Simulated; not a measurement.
# Ge12O23N, r2SCAN: a self-consistent calculation at fixed positions

Program: an electronic-structure code (development build), plane waves with its own PAW datasets. The cell is a crystal's, with a point defect. It was generated, and needn't be a real material.

## Input

Lengths are in Å, energies in eV and positions fractional. Keys for the starting density, mixing and convergence are left out.

```yaml
crystal:
  lattice:
    - [4.45869893, 4.45869893, 0.0]
    - [-4.45869893, 4.45869893, 0.0]
    - [0.0, 0.0, 8.82822389]
  atoms:
    - { symbol: Ge, position: [0.0, 0.0, 0.0] }
    - { symbol: Ge, position: [0.0, 0.0, 0.333333333] }
    - { symbol: Ge, position: [0.0, 0.0, 0.666666667] }
    - { symbol: Ge, position: [0.5, 0.5, 0.0] }
    - { symbol: Ge, position: [0.5, 0.5, 0.333333333] }
    - { symbol: Ge, position: [0.5, 0.5, 0.666666667] }
    - { symbol: Ge, position: [0.5, 0.0, 0.166666667] }
    - { symbol: Ge, position: [0.5, 0.0, 0.5] }
    - { symbol: Ge, position: [0.5, 0.0, 0.833333333] }
    - { symbol: Ge, position: [0.0, 0.5, 0.166666667] }
    - { symbol: Ge, position: [0.0, 0.5, 0.5] }
    - { symbol: Ge, position: [0.0, 0.5, 0.833333333] }
    - { symbol: O, position: [0.304, 0.0, 0.0] }
    - { symbol: O, position: [0.304, 0.0, 0.333333333] }
    - { symbol: O, position: [0.304, 0.0, 0.666666667] }
    - { symbol: O, position: [0.804, 0.5, 0.0] }
    - { symbol: O, position: [0.804, 0.5, 0.333333333] }
    - { symbol: O, position: [0.804, 0.5, 0.666666667] }
    - { symbol: O, position: [0.696, 0.0, 0.0] }
    - { symbol: O, position: [0.696, 0.0, 0.333333333] }
    - { symbol: O, position: [0.696, 0.0, 0.666666667] }
    - { symbol: O, position: [0.196, 0.5, 0.0] }
    - { symbol: O, position: [0.196, 0.5, 0.333333333] }
    - { symbol: O, position: [0.196, 0.5, 0.666666667] }
    - { symbol: O, position: [0.5, 0.696, 0.166666667] }
    - { symbol: O, position: [0.5, 0.696, 0.5] }
    - { symbol: O, position: [0.5, 0.696, 0.833333333] }
    - { symbol: O, position: [0.0, 0.196, 0.166666667] }
    - { symbol: O, position: [0.0, 0.196, 0.5] }
    - { symbol: O, position: [0.0, 0.196, 0.833333333] }
    - { symbol: O, position: [0.5, 0.304, 0.166666667] }
    - { symbol: O, position: [0.5, 0.304, 0.5] }
    - { symbol: O, position: [0.5, 0.304, 0.833333333] }
    - { symbol: O, position: [0.0, 0.804, 0.166666667] }
    - { symbol: O, position: [0.0, 0.804, 0.5] }
    - { symbol: "N", position: [0.0, 0.804, 0.833333333], spin: 1.0 }
kpoints:
  mp_grid: { grid: [3, 3, 2], shift: [0.5, 0.5, 0.0] }
magnetization:
  spin_polarized: true
scf:
  occupations: { method: fermi_dirac }
hamiltonian:
  pseudopotentials: { kind: paw }
  xc: r2scan
basis:
  ecutwfc: 500
```

## Result

- Free energy: -65097.7178 eV per cell, -1808.2699 eV per atom (its zero depends on the PAW datasets)
- Energy extrapolated to zero smearing: -65097.7177 eV per cell
- Valence electrons: 311
- k-points at the start of the run: 8
- Spin: collinear

Electrons near each atom are the smooth valence density's integral over a sphere (radii in Å: Ge 1.40, O 0.95, N 1.02). The spheres may overlap, only waves up to 11 Å⁻¹ are summed, and the values aren't ionic charges. The spin moments are the program's own, from other spheres that don't overlap.

| Atom | Electrons | Spin moment, μB |
|---|---|---|
| Ge 1 | 14.13 | -0.01 |
| Ge 2 | 14.05 | 0.00 |
| Ge 3 | 14.13 | -0.01 |
| Ge 4 | 14.05 | 0.00 |
| Ge 5 | 14.05 | 0.00 |
| Ge 6 | 14.05 | 0.00 |
| Ge 7 | 14.05 | 0.00 |
| Ge 8 | 14.05 | 0.00 |
| Ge 9 | 14.06 | 0.00 |
| Ge 10 | 14.05 | 0.00 |
| Ge 11 | 14.05 | 0.00 |
| Ge 12 | 14.13 | -0.01 |
| O 13 | 5.82 | 0.02 |
| O 14 | 5.82 | 0.00 |
| O 15 | 5.82 | 0.02 |
| O 16 | 5.82 | 0.01 |
| O 17 | 5.82 | 0.00 |
| O 18 | 5.82 | 0.01 |
| O 19 | 5.82 | 0.02 |
| O 20 | 5.82 | 0.00 |
| O 21 | 5.82 | 0.02 |
| O 22 | 5.82 | 0.01 |
| O 23 | 5.82 | 0.00 |
| O 24 | 5.82 | 0.01 |
| O 25 | 5.82 | 0.00 |
| O 26 | 5.82 | 0.00 |
| O 27 | 5.82 | 0.00 |
| O 28 | 5.82 | 0.00 |
| O 29 | 5.82 | 0.00 |
| O 30 | 5.82 | 0.01 |
| O 31 | 5.82 | 0.00 |
| O 32 | 5.82 | 0.00 |
| O 33 | 5.82 | 0.00 |
| O 34 | 5.82 | 0.00 |
| O 35 | 5.82 | 0.00 |
| N 36 | 4.90 | 0.67 |

Long-wave Fourier components of the smooth valence density, as its integral over the cell times exp(-iG·r), in electrons:

| h k l | d, Å | Re | Im |
|---|---|---|---|
| 0 0 1 | 8.828 | -0.52 | -0.91 |
| 0 1 0 | 6.306 | -0.36 | -1.01 |
| 1 0 0 | 6.306 | -1.00 | 0.00 |
| 0 1 1 | 5.131 | 0.73 | -0.85 |
| 0 1 -1 | 5.131 | -1.10 | -0.21 |
| 1 0 1 | 5.131 | -0.52 | -0.90 |
| 1 0 -1 | 5.131 | -0.52 | 0.90 |
| 1 1 0 | 4.459 | -0.34 | -1.00 |
| 1 -1 0 | 4.459 | -0.34 | 1.00 |
| 0 0 2 | 4.414 | 0.56 | -0.97 |
| 1 1 1 | 3.980 | 0.71 | -0.83 |
| 1 1 -1 | 3.980 | -1.08 | -0.20 |
| 1 -1 1 | 3.980 | -1.08 | 0.20 |
| 1 -1 -1 | 3.980 | 0.71 | 0.83 |

This state isn't known to be the ground state.
